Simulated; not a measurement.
# Si2Pd2La, PBE0: a self-consistent calculation at fixed positions

Program: an electronic-structure code (development build), plane waves with its own PAW datasets. The cell is a known structure type with other elements put in, at an estimated volume. It was generated, and needn't be a real material.

## Input

Lengths are in Å, energies in eV and positions fractional. Keys for the starting density, mixing and convergence are left out.

```yaml
crystal:
  lattice:
    - [0.0, 4.267892, 0.0]
    - [4.267892, 0.0, 0.0]
    - [2.133946, 2.133946, -4.892082]
  atoms:
    - { symbol: Si, position: [0.375, 0.375, 0.25] }
    - { symbol: Si, position: [0.625, 0.625, 0.75] }
    - { symbol: Pd, position: [0.75, 0.25, 0.5] }
    - { symbol: Pd, position: [0.25, 0.75, 0.5] }
    - { symbol: La, position: [0.0, 0.0, 0.0] }
kpoints:
  mp_grid: { grid: [3, 3, 2], shift: [0, 0, 0] }
magnetization:
  spin_polarized: false
scf:
  occupations: { method: fermi_dirac }
hamiltonian:
  pseudopotentials: { kind: paw }
  xc: pbe0
basis:
  ecutwfc: 420
```

## Result

The hybrid ran on the mesh above. Its free energy and density were then corrected to a 5×5×4 mesh, by adding the change that a PBE run showed between the two meshes.

- Free energy: -21480.8984 eV per cell, -4296.1797 eV per atom (its zero depends on the PAW datasets)
- Valence electrons: 55
- k-points at the start of the run: 8
- Spin: not polarised

Electrons near each atom are the smooth valence density's integral over a sphere (radii in Å: Si 1.40, Pd 1.40, La 1.40). The spheres may overlap, only waves up to 11 Å⁻¹ are summed, and the values aren't ionic charges.

| Atom | Electrons |
|---|---|
| Si 1 | 3.62 |
| Si 2 | 3.62 |
| Pd 3 | 17.60 |
| Pd 4 | 17.60 |
| La 5 | 8.18 |

Long-wave Fourier components of the smooth valence density, as its integral over the cell times exp(-iG·r), in electrons:

| h k l | d, Å | Re | Im |
|---|---|---|---|
| 0 0 1 | 4.892 | -23.0 | 0.00 |
| 0 1 0 | 3.912 | 3.08 | 0.00 |
| 0 1 1 | 3.912 | 3.08 | 0.00 |
| 1 0 0 | 3.912 | 3.08 | 0.00 |
| 1 0 1 | 3.912 | 3.08 | 0.00 |
| 1 1 1 | 3.018 | -17.4 | 0.00 |
| 1 -1 0 | 3.018 | -17.4 | 0.00 |
| 0 1 2 | 2.591 | 3.79 | 0.00 |
| 0 1 -1 | 2.591 | 3.80 | 0.00 |
| 1 0 2 | 2.591 | 3.79 | 0.00 |
| 1 0 -1 | 2.591 | 3.80 | 0.00 |
| 1 1 0 | 2.568 | 23.2 | 0.00 |
| 1 1 2 | 2.568 | 23.2 | 0.00 |
| 1 -1 1 | 2.568 | 23.2 | 0.00 |

This state isn't known to be the ground state.
